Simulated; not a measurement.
# Cl4Os, PBE +U: a self-consistent calculation at fixed positions

Program: an electronic-structure code (development build), plane waves with its own PAW datasets. The cell is strained, with displaced atoms. It was generated, and needn't be a real material.

## Input

Lengths are in Å, energies in eV and positions fractional. Keys for the starting density, mixing and convergence are left out.

```yaml
crystal:
  lattice:
    - [3.981862, 4.055645, -0.062427]
    - [4.089885, -4.158518, -0.01705]
    - [0.035684, 0.019402, -3.338447]
  atoms:
    - { symbol: Cl, position: [0.183777, 0.808604, 0.517918] }
    - { symbol: Cl, position: [0.823695, 0.192017, 0.492181] }
    - { symbol: Os, position: [0.998643, 0.994242, 0.987149], spin: 2, spin_axis: [0.01069, 0.00581, -0.99993] }
    - { symbol: Cl, position: [0.292127, 0.277417, 0.013358] }
    - { symbol: Cl, position: [0.713648, 0.699331, 0.000242] }
kpoints:
  mp_grid: { grid: [3, 3, 5], shift: [0.0, 0.0, 0.0] }
magnetization:
  noncollinear: true
  spin_orbit: false
scf:
  occupations: { method: gaussian, width: 0.2691 }
hamiltonian:
  pseudopotentials: { kind: paw }
  xc: pbe
  hubbard:
    projectors: all-electron-ortho-atomic
    sites: [{ species: Os, l: d, u: 4.52, j: 0.73 }]
basis:
  ecutwfc: 420
```

## Result

- Free energy: -15700.8692 eV per cell, -3140.1738 eV per atom (its zero depends on the PAW datasets)
- Energy extrapolated to zero smearing: -15700.8688 eV per cell
- Valence electrons: 44
- k-points at the start of the run: 45
- Spin: spinor wavefunctions
- Total spin moment of the cell: about (0.0, 0.0, -2.0) μB

Electrons near each atom are the smooth valence density's integral over a sphere (radii in Å: Cl 1.28, Os 1.40). The spheres may overlap, only waves up to 11 Å⁻¹ are summed, and the values aren't ionic charges. The spin moments are the program's own, under a smooth weight round each atom that overlaps its neighbours', so an atom can show some of a neighbour's spin and they needn't add up to the total.

| Atom | Electrons | Spin moment (x, y, z), μB |
|---|---|---|
| Cl 1 | 6.46 | 0.00, 0.00, -0.12 |
| Cl 2 | 6.43 | 0.00, 0.00, -0.11 |
| Os 3 | 15.16 | 0.01, 0.01, -1.10 |
| Cl 4 | 6.22 | 0.00, 0.00, -0.16 |
| Cl 5 | 6.21 | 0.00, 0.00, -0.17 |

Eigenvalues of the Hubbard occupation matrices (spin and orbital together):

- Os 3 5d: 0.28 0.34 0.43 0.46 0.52 0.53 0.97 0.98 0.99 0.99

Long-wave Fourier components of the smooth valence density, as its integral over the cell times exp(-iG·r), in electrons:

| h k l | d, Å | Re | Im |
|---|---|---|---|
| 0 1 0 | 5.832 | 14.7 | 0.27 |
| 1 0 0 | 5.682 | 15.3 | 0.05 |
| 1 -1 0 | 4.106 | 14.5 | -1.05 |
| 1 1 0 | 4.034 | 12.1 | -0.19 |
| 0 0 1 | 3.338 | 9.78 | 0.73 |
| 0 2 0 | 2.916 | -2.02 | -0.23 |
| 1 0 1 | 2.907 | 4.48 | 1.01 |
| 0 1 1 | 2.905 | 3.90 | 1.05 |
| 0 1 -1 | 2.889 | 5.48 | -0.58 |
| 1 0 -1 | 2.850 | 3.99 | -0.68 |
| 2 0 0 | 2.841 | -1.16 | 0.53 |
| 1 -2 0 | 2.613 | 1.25 | -0.19 |
| 1 -1 1 | 2.605 | 17.2 | -0.54 |
| 1 1 1 | 2.598 | -2.71 | 1.23 |

This state isn't known to be the ground state.
